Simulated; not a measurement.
# CrAg2S4Ba, PBE: a self-consistent calculation at fixed positions

Program: an electronic-structure code (development build), plane waves with its own PAW datasets. The cell is a known structure type with other elements put in, then strained and with its atoms displaced. It was generated, and needn't be a real material.

## Input

Lengths are in Å, energies in eV and positions fractional. Keys for the starting density, mixing and convergence are left out.

```yaml
crystal:
  lattice:
    - [-3.400218, 3.351142, 3.986439]
    - [3.363965, -3.420004, 4.014212]
    - [3.39117, 3.410956, -4.045088]
  atoms:
    - { symbol: Cr, position: [0.48775, 0.502131, 0.987752] }
    - { symbol: Ag, position: [0.723289, 0.245153, 0.465519] }
    - { symbol: Ag, position: [0.23113, 0.757817, 0.508029] }
    - { symbol: S, position: [0.514114, 0.544425, 0.362144] }
    - { symbol: S, position: [0.488962, 0.894438, 0.029333] }
    - { symbol: S, position: [0.181085, 0.185915, 0.645863] }
    - { symbol: S, position: [0.846712, 0.483501, 0.015471] }
    - { symbol: Ba, position: [0.001293, 0.010568, 0.03178] }
kpoints:
  mp_grid: { grid: [4, 4, 4], shift: [0.0, 0.0, 0.5] }
magnetization:
  spin_polarized: false
scf:
  occupations: { method: fermi_dirac }
  lower_state_search: "off"
hamiltonian:
  pseudopotentials: { kind: paw }
  xc: pbe
basis:
  ecutwfc: 420
```

## Result

- Free energy: -28121.5178 eV per cell, -3515.1897 eV per atom (its zero depends on the PAW datasets)
- Energy extrapolated to zero smearing: -28121.4117 eV per cell
- Valence electrons: 86
- k-points at the start of the run: 32
- Spin: not polarised

Electrons near each atom are the smooth valence density's integral over a sphere (radii in Å: Cr 1.40, Ag 1.40, S 1.32, Ba 1.40). The spheres may overlap, only waves up to 11 Å⁻¹ are summed, and the values aren't ionic charges.

| Atom | Electrons |
|---|---|
| Cr 1 | 14.06 |
| Ag 2 | 18.12 |
| Ag 3 | 18.03 |
| S 4 | 5.39 |
| S 5 | 5.49 |
| S 6 | 5.61 |
| S 7 | 5.40 |
| Ba 8 | 7.35 |

Long-wave Fourier components of the smooth valence density, as its integral over the cell times exp(-iG·r), in electrons:

| h k l | d, Å | Re | Im |
|---|---|---|---|
| 0 1 -1 | 5.208 | -6.36 | 1.14 |
| 1 0 -1 | 5.184 | -13.1 | 1.16 |
| 0 1 0 | 5.138 | -7.68 | -0.87 |
| 1 0 0 | 5.120 | -10.8 | -1.37 |
| 1 -1 0 | 4.785 | -11.5 | -3.33 |
| 0 0 1 | 4.772 | -10.5 | -4.09 |
| 1 1 -1 | 4.000 | -19.4 | -0.18 |
| 1 -1 1 | 3.381 | 32.3 | 7.14 |
| 1 -1 -1 | 3.377 | 31.9 | 1.14 |
| 1 1 -2 | 3.094 | 37.1 | -9.31 |
| 0 2 -1 | 3.078 | 40.5 | 5.72 |
| 2 0 -1 | 3.060 | 37.3 | 14.9 |
| 1 1 0 | 3.038 | 35.4 | -3.32 |
| 0 1 -2 | 2.844 | -9.47 | 8.54 |

This state isn't known to be the ground state.
